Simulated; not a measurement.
# SeBGe4, a composed functional: a self-consistent calculation at fixed positions

Program: an electronic-structure code (development build), plane waves with its own PAW datasets. The cell is a known structure type with other elements put in, then strained and with its atoms displaced. It was generated, and needn't be a real material.

## Input

Lengths are in Å, energies in eV and positions fractional. Keys for the starting density, mixing and convergence are left out.

```yaml
crystal:
  lattice:
    - [0.016447, 5.70392, 0.005348]
    - [5.616101, 0.016447, 0.040925]
    - [2.78508, 2.856107, -4.280255]
  atoms:
    - { symbol: Se, position: [0.99083, 0.994704, 0.011993] }
    - { symbol: B, position: [0.741907, 0.246461, 0.508342] }
    - { symbol: Ge, position: [0.403331, 0.302365, 0.720513] }
    - { symbol: Ge, position: [0.693417, 0.111812, 0.288682] }
    - { symbol: Ge, position: [0.887719, 0.975843, 0.722767] }
    - { symbol: Ge, position: [0.017962, 0.598516, 0.28028] }
kpoints:
  mp_grid: { grid: [2, 2, 3], shift: [0, 0, 0] }
magnetization:
  spin_polarized: false
scf:
  occupations: { method: cold, width: 0.0749 }
hamiltonian:
  pseudopotentials: { kind: paw }
  xc:
    exchange: hjs_pbesol
    correlation: pbesol
    exx: { coeff: 0.294, omega: 0.26 }
basis:
  ecutwfc: 420
```

## Result

The hybrid ran on the mesh above. Its free energy and density were then corrected to a 4×4×4 mesh, by adding the change that a PBEsol run showed between the two meshes.

- Free energy: -22657.2767 eV per cell, -3776.2128 eV per atom (its zero depends on the PAW datasets)
- Valence electrons: 75
- k-points at the start of the run: 8
- Spin: not polarised

Electrons near each atom are the smooth valence density's integral over a sphere (radii in Å: Se 1.40, B 1.15, Ge 1.40). The spheres may overlap, only waves up to 11 Å⁻¹ are summed, and the values aren't ionic charges.

| Atom | Electrons |
|---|---|
| Se 1 | 16.19 |
| B 2 | 3.64 |
| Ge 3 | 13.23 |
| Ge 4 | 13.39 |
| Ge 5 | 13.28 |
| Ge 6 | 13.29 |

Long-wave Fourier components of the smooth valence density, as its integral over the cell times exp(-iG·r), in electrons:

| h k l | d, Å | Re | Im |
|---|---|---|---|
| 1 0 0 | 4.758 | 20.0 | 13.5 |
| 1 0 1 | 4.750 | 20.8 | -13.0 |
| 0 1 0 | 4.734 | 20.5 | -11.8 |
| 0 1 1 | 4.672 | 20.1 | 12.2 |
| 0 0 1 | 4.303 | 1.83 | -0.68 |
| 1 1 1 | 4.013 | 9.12 | 1.45 |
| 1 -1 0 | 3.990 | 9.41 | -0.42 |
| 1 1 0 | 2.952 | 12.1 | 33.0 |
| 1 -1 1 | 2.939 | 13.7 | 31.2 |
| 1 1 2 | 2.918 | 11.7 | -32.1 |
| 1 -1 -1 | 2.913 | 12.3 | -30.5 |
| 2 0 1 | 2.852 | -14.7 | 1.78 |
| 0 2 1 | 2.808 | -15.1 | -0.72 |
| 0 1 -1 | 2.570 | 2.09 | -2.29 |

This state isn't known to be the ground state.
